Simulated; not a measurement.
# ErTe, PBE: a self-consistent calculation at fixed positions

Program: an electronic-structure code (development build), plane waves with its own PAW datasets. The cell matches entry 9008630 of the Crystallography Open Database, at 1.001 times its volume per atom.

## Input

Lengths are in Å, energies in eV and positions fractional. Keys for the starting density, mixing and convergence are left out.

```yaml
crystal:
  lattice:
    - [0.0, 3.032599, 3.032599]
    - [3.032599, 0.0, 3.032599]
    - [3.032599, 3.032599, 0.0]
  atoms:
    - { symbol: Er, position: [0.0, 0.0, 0.0] }
    - { symbol: Te, position: [0.5, 0.5, 0.5] }
kpoints:
  mp_grid: { grid: [5, 5, 5], shift: [0.0, 0.0, 0.0] }
magnetization:
  spin_polarized: false
scf:
  occupations: { method: fermi_dirac }
  lower_state_search: "off"
hamiltonian:
  pseudopotentials: { kind: paw }
  xc: pbe
basis:
  ecutwfc: 420
```

## Result

- Free energy: -19069.1523 eV per cell, -9534.5761 eV per atom (its zero depends on the PAW datasets)
- Energy extrapolated to zero smearing: -19068.8783 eV per cell
- Valence electrons: 38
- k-points at the start of the run: 10
- Spin: not polarised

Electrons near each atom are the smooth valence density's integral over a sphere (radii in Å: Er 1.40, Te 1.40). The spheres may overlap, only waves up to 11 Å⁻¹ are summed, and the values aren't ionic charges.

| Atom | Electrons |
|---|---|
| Er 1 | 20.07 |
| Te 2 | 14.34 |

Long-wave Fourier components of the smooth valence density, as its integral over the cell times exp(-iG·r), in electrons:

| h k l | d, Å | Re | Im |
|---|---|---|---|
| 0 0 1 | 3.502 | 5.26 | 0.00 |
| 0 1 0 | 3.502 | 5.26 | 0.00 |
| 1 0 0 | 3.502 | 5.26 | 0.00 |
| 1 1 1 | 3.502 | 5.26 | 0.00 |
| 0 1 1 | 3.033 | 24.2 | 0.00 |
| 1 0 1 | 3.033 | 24.2 | 0.00 |
| 1 1 0 | 3.033 | 24.2 | 0.00 |
| 0 1 -1 | 2.144 | 17.6 | 0.00 |
| 1 0 -1 | 2.144 | 17.6 | 0.00 |
| 1 1 2 | 2.144 | 17.6 | 0.00 |
| 1 2 1 | 2.144 | 17.6 | 0.00 |
| 1 -1 0 | 2.144 | 17.6 | 0.00 |
| 2 1 1 | 2.144 | 17.6 | 0.00 |
| 0 1 2 | 1.829 | 4.03 | 0.00 |

This state isn't known to be the ground state.
